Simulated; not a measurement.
# NBiCa3, r2SCAN: a self-consistent calculation at fixed positions

Program: an electronic-structure code (development build), plane waves with its own PAW datasets. The cell is strained, with displaced atoms. It was generated, and needn't be a real material.

## Input

Lengths are in Å, energies in eV and positions fractional. Keys for the starting density, mixing and convergence are left out.

```yaml
crystal:
  lattice:
    - [4.739098, -0.015739, 0.00573]
    - [-0.015739, 4.721885, 0.005682]
    - [0.00573, 0.005682, 4.715644]
  atoms:
    - { symbol: "N", position: [0.508642, 0.512683, 0.489522] }
    - { symbol: Bi, position: [0.029778, 0.012496, 0.989485] }
    - { symbol: Ca, position: [0.001825, 0.51638, 0.512367] }
    - { symbol: Ca, position: [0.478356, 0.992496, 0.515425] }
    - { symbol: Ca, position: [0.492763, 0.488076, 0.986297] }
kpoints:
  mp_grid: { grid: [4, 4, 4], shift: [0.5, 0.5, 0.5] }
magnetization:
  spin_polarized: false
scf:
  occupations: { method: fermi_dirac }
  lower_state_search: "off"
hamiltonian:
  pseudopotentials: { kind: paw }
  xc: r2scan
basis:
  ecutwfc: 500
```

## Result

- Free energy: -18266.5064 eV per cell, -3653.3013 eV per atom (its zero depends on the PAW datasets)
- Energy extrapolated to zero smearing: -18266.5064 eV per cell
- Valence electrons: 50
- k-points at the start of the run: 32
- Spin: not polarised

Electrons near each atom are the smooth valence density's integral over a sphere (radii in Å: N 1.02, Bi 1.40, Ca 1.40). The spheres may overlap, only waves up to 11 Å⁻¹ are summed, and the values aren't ionic charges.

| Atom | Electrons |
|---|---|
| N 1 | 4.87 |
| Bi 2 | 13.13 |
| Ca 3 | 8.62 |
| Ca 4 | 8.65 |
| Ca 5 | 8.63 |

Long-wave Fourier components of the smooth valence density, as the integral over the cell of the density times exp(-iG·r), in electrons:

| h k l | d, Å | Re | Im |
|---|---|---|---|
| 1 0 0 | 4.739 | -0.83 | -3.35 |
| 0 1 0 | 4.722 | -0.67 | 0.04 |
| 0 0 1 | 4.716 | -0.70 | 2.42 |
| 1 -1 0 | 3.356 | 6.79 | -2.16 |
| 1 0 1 | 3.347 | 6.79 | -1.05 |
| 0 1 1 | 3.341 | 6.74 | -1.94 |
| 1 0 -1 | 3.339 | 6.28 | -1.46 |
| 1 1 0 | 3.334 | 6.48 | -2.55 |
| 0 1 -1 | 3.333 | 6.66 | -2.82 |
| 1 -1 1 | 2.734 | 19.4 | -0.28 |
| 1 -1 -1 | 2.734 | 19.1 | 0.13 |
| 1 1 1 | 2.727 | 19.0 | -0.65 |
| 1 1 -1 | 2.718 | 18.7 | -0.22 |
| 2 0 0 | 2.369 | 21.3 | -0.88 |

This state isn't known to be the ground state.
